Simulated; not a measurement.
# Ba2CuBrO2, PBE: a self-consistent calculation at fixed positions

Program: an electronic-structure code (development build), plane waves with its own PAW datasets. The cell is strained, with displaced atoms. It was generated, and needn't be a real material.

## Input

Lengths are in Å, energies in eV and positions fractional. Keys for the starting density, mixing and convergence are left out.

```yaml
crystal:
  lattice:
    - [4.37252, 0.165895, 0.030085]
    - [-2.042591, 3.640929, -0.005021]
    - [-2.06946, 1.18485, 9.844916]
  atoms:
    - { symbol: Ba, position: [0.769475, 0.252753, 0.240496] }
    - { symbol: Ba, position: [0.281009, 0.761725, 0.751179] }
    - { symbol: Cu, position: [0.523889, 0.500102, 0.502178] }
    - { symbol: Br, position: [0.0177, 0.000792, 0.001288] }
    - { symbol: O, position: [0.425694, 0.567331, 0.31289] }
    - { symbol: O, position: [0.528695, 0.42991, 0.687853] }
kpoints:
  mp_grid: { grid: [5, 5, 2], shift: [0.0, 0.5, 0.5] }
magnetization:
  spin_polarized: false
scf:
  occupations: { method: methfessel_paxton, width: 0.0909 }
  lower_state_search: "off"
hamiltonian:
  pseudopotentials: { kind: paw }
  xc: pbe
basis:
  ecutwfc: 420
```

## Result

- Free energy: -22449.4957 eV per cell, -3741.5826 eV per atom (its zero depends on the PAW datasets)
- Energy extrapolated to zero smearing: -22449.4957 eV per cell
- Valence electrons: 58
- k-points at the start of the run: 25
- Spin: not polarised

Electrons near each atom are the smooth valence density's integral over a sphere (radii in Å: Ba 1.40, Cu 1.40, Br 1.40, O 0.95). The spheres may overlap, only waves up to 11 Å⁻¹ are summed, and the values aren't ionic charges.

| Atom | Electrons |
|---|---|
| Ba 1 | 7.39 |
| Ba 2 | 7.44 |
| Cu 3 | 18.92 |
| Br 4 | 6.12 |
| O 5 | 5.62 |
| O 6 | 5.67 |

Long-wave Fourier components of the smooth valence density, as its integral over the cell times exp(-iG·r), in electrons:

| h k l | d, Å | Re | Im |
|---|---|---|---|
| 0 0 1 | 9.856 | -15.9 | 0.22 |
| 0 0 2 | 4.928 | 1.48 | -1.16 |
| 1 0 0 | 3.868 | -21.8 | 0.54 |
| 1 0 -1 | 3.752 | 16.9 | 0.17 |
| 0 1 0 | 3.685 | -20.8 | -0.09 |
| 1 -1 -1 | 3.611 | -21.1 | 0.52 |
| 0 1 1 | 3.608 | 17.7 | -0.05 |
| 1 -1 0 | 3.544 | 17.4 | -0.74 |
| 1 0 1 | 3.466 | 28.2 | -3.98 |
| 0 1 -1 | 3.314 | 26.3 | -0.38 |
| 0 0 3 | 3.285 | -3.60 | 0.40 |
| 1 -1 -2 | 3.256 | 25.8 | -3.45 |
| 1 0 -2 | 3.231 | -7.59 | 2.24 |
| 0 1 2 | 3.153 | -9.08 | 0.36 |

This state isn't known to be the ground state.
